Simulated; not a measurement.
# Ru2HoSi2, r2SCAN: a self-consistent calculation at fixed positions

Program: an electronic-structure code (development build), plane waves with its own PAW datasets. The cell is a slab in vacuum. It was generated, and needn't be a real material.

## Input

Lengths are in Å, energies in eV and positions fractional. Keys for the starting density, mixing and convergence are left out.

```yaml
crystal:
  lattice:
    - [5.598071, 0.0, 0.0]
    - [1.53598, 3.833383, 0.0]
    - [0.0, 0.0, 19.6526537]
  atoms:
    - { symbol: Ru, position: [0.640059, 0.742747, 0.47477093] }
    - { symbol: Ru, position: [0.85008, 0.062768, 0.56748844] }
    - { symbol: Ho, position: [0.040485, 0.982424, 0.43251157] }
    - { symbol: Si, position: [0.389786, 0.339972, 0.49746674] }
    - { symbol: Si, position: [0.003826, 0.533471, 0.5567814] }
kpoints:
  mp_grid: { grid: [4, 5, 1], shift: [0.5, 0.5, 0.0] }
magnetization:
  spin_polarized: false
scf:
  occupations: { method: fermi_dirac }
  lower_state_search: standard
hamiltonian:
  pseudopotentials: { kind: paw }
  xc: r2scan
efield:
  axis: 3
  dipole_correction: true
basis:
  ecutwfc: 500
```

## Result

- Free energy: -24384.3550 eV per cell, -4876.8710 eV per atom (its zero depends on the PAW datasets)
- Energy extrapolated to zero smearing: -24384.1138 eV per cell
- Valence electrons: 61
- k-points at the start of the run: 10
- Spin: not polarised

Electrons near each atom are the smooth valence density's integral over a sphere (radii in Å: Ru 1.40, Ho 1.40, Si 1.40). The spheres may overlap, only waves up to 11 Å⁻¹ are summed, and the values aren't ionic charges.

| Atom | Electrons |
|---|---|
| Ru 1 | 15.15 |
| Ru 2 | 15.36 |
| Ho 3 | 18.91 |
| Si 4 | 3.45 |
| Si 5 | 4.18 |

Long-wave Fourier components of the smooth valence density, as its integral over the cell times exp(-iG·r), in electrons:

| h k l | d, Å | Re | Im |
|---|---|---|---|
| 0 0 1 | 19.653 | -56.4 | -3.17 |
| 0 0 2 | 9.826 | 44.0 | 6.01 |
| 0 0 3 | 6.551 | -27.2 | -8.25 |
| 1 0 0 | 5.196 | 16.8 | 15.0 |
| 1 0 1 | 5.024 | -18.9 | -15.5 |
| 1 0 -1 | 5.024 | -9.98 | -12.8 |
| 0 0 4 | 4.913 | 9.88 | 9.67 |
| 1 0 2 | 4.594 | 15.8 | 14.2 |
| 1 0 -2 | 4.594 | 0.39 | 9.50 |
| 1 0 3 | 4.071 | -8.42 | -11.3 |
| 1 0 -3 | 4.071 | 9.35 | -5.96 |
| 0 0 5 | 3.930 | 4.46 | -10.1 |
| 1 1 0 | 3.842 | 14.6 | -1.72 |
| 0 1 0 | 3.833 | 22.9 | 7.94 |

This state isn't known to be the ground state.
